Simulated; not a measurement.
# Y3Ag3Mg3, PBE: a self-consistent calculation at fixed positions

Program: an electronic-structure code (development build), plane waves with its own PAW datasets. The cell is strained, with displaced atoms. It was generated, and needn't be a real material.

## Input

Lengths are in Å, energies in eV and positions fractional. Keys for the starting density, mixing and convergence are left out.

```yaml
crystal:
  lattice:
    - [3.64045, 6.452408, 0.045296]
    - [-3.759237, 6.520989, 0.070231]
    - [-0.013468, 0.036027, 4.03505]
  atoms:
    - { symbol: "Y", position: [0.594859, 0.365347, 0.559253] }
    - { symbol: "Y", position: [0.366605, 0.018636, 0.486059] }
    - { symbol: "Y", position: [0.970976, 0.620942, 0.504301] }
    - { symbol: Ag, position: [0.341786, 0.375119, 0.989854] }
    - { symbol: Ag, position: [0.631054, 0.721568, 0.964074] }
    - { symbol: Ag, position: [0.006364, 0.027542, 0.524109] }
    - { symbol: Mg, position: [0.218706, 0.796132, 0.084645] }
    - { symbol: Mg, position: [0.732613, 0.017988, 0.930914] }
    - { symbol: Mg, position: [0.009256, 0.239947, 0.036142] }
kpoints:
  mp_grid: { grid: [3, 3, 5], shift: [0.0, 0.5, 0.0] }
magnetization:
  spin_polarized: false
scf:
  occupations: { method: fermi_dirac }
  lower_state_search: "off"
hamiltonian:
  pseudopotentials: { kind: paw }
  xc: pbe
basis:
  ecutwfc: 420
```

## Result

- Free energy: -40088.7508 eV per cell, -4454.3056 eV per atom (its zero depends on the PAW datasets)
- Energy extrapolated to zero smearing: -40088.6222 eV per cell
- Valence electrons: 120
- k-points at the start of the run: 23
- Spin: not polarised

Electrons near each atom are the smooth valence density's integral over a sphere (radii in Å: Y 1.40, Ag 1.40, Mg 1.40). The spheres may overlap, only waves up to 11 Å⁻¹ are summed, and the values aren't ionic charges.

| Atom | Electrons |
|---|---|
| Y 1 | 9.02 |
| Y 2 | 8.99 |
| Y 3 | 8.83 |
| Ag 4 | 18.27 |
| Ag 5 | 18.21 |
| Ag 6 | 18.47 |
| Mg 7 | 9.22 |
| Mg 8 | 9.22 |
| Mg 9 | 9.18 |

Long-wave Fourier components of the smooth valence density, as its integral over the cell times exp(-iG·r), in electrons:

| h k l | d, Å | Re | Im |
|---|---|---|---|
| 1 1 0 | 6.485 | 6.43 | -0.20 |
| 0 1 0 | 6.478 | 10.4 | -1.18 |
| 1 0 0 | 6.376 | 1.27 | -2.92 |
| 0 0 1 | 4.035 | 16.4 | 6.23 |
| 1 2 0 | 3.763 | 27.7 | -21.4 |
| 2 1 0 | 3.703 | 22.3 | -12.6 |
| 1 -1 0 | 3.699 | 26.0 | 7.36 |
| 1 1 1 | 3.453 | -17.9 | 2.36 |
| 0 1 1 | 3.447 | -12.6 | 5.50 |
| 1 0 1 | 3.414 | -29.7 | -5.50 |
| 1 0 -1 | 3.405 | -9.49 | 3.69 |
| 0 1 -1 | 3.402 | -16.0 | 4.00 |
| 1 1 -1 | 3.399 | -9.36 | 5.28 |
| 2 2 0 | 3.243 | -3.32 | 3.73 |

This state isn't known to be the ground state.
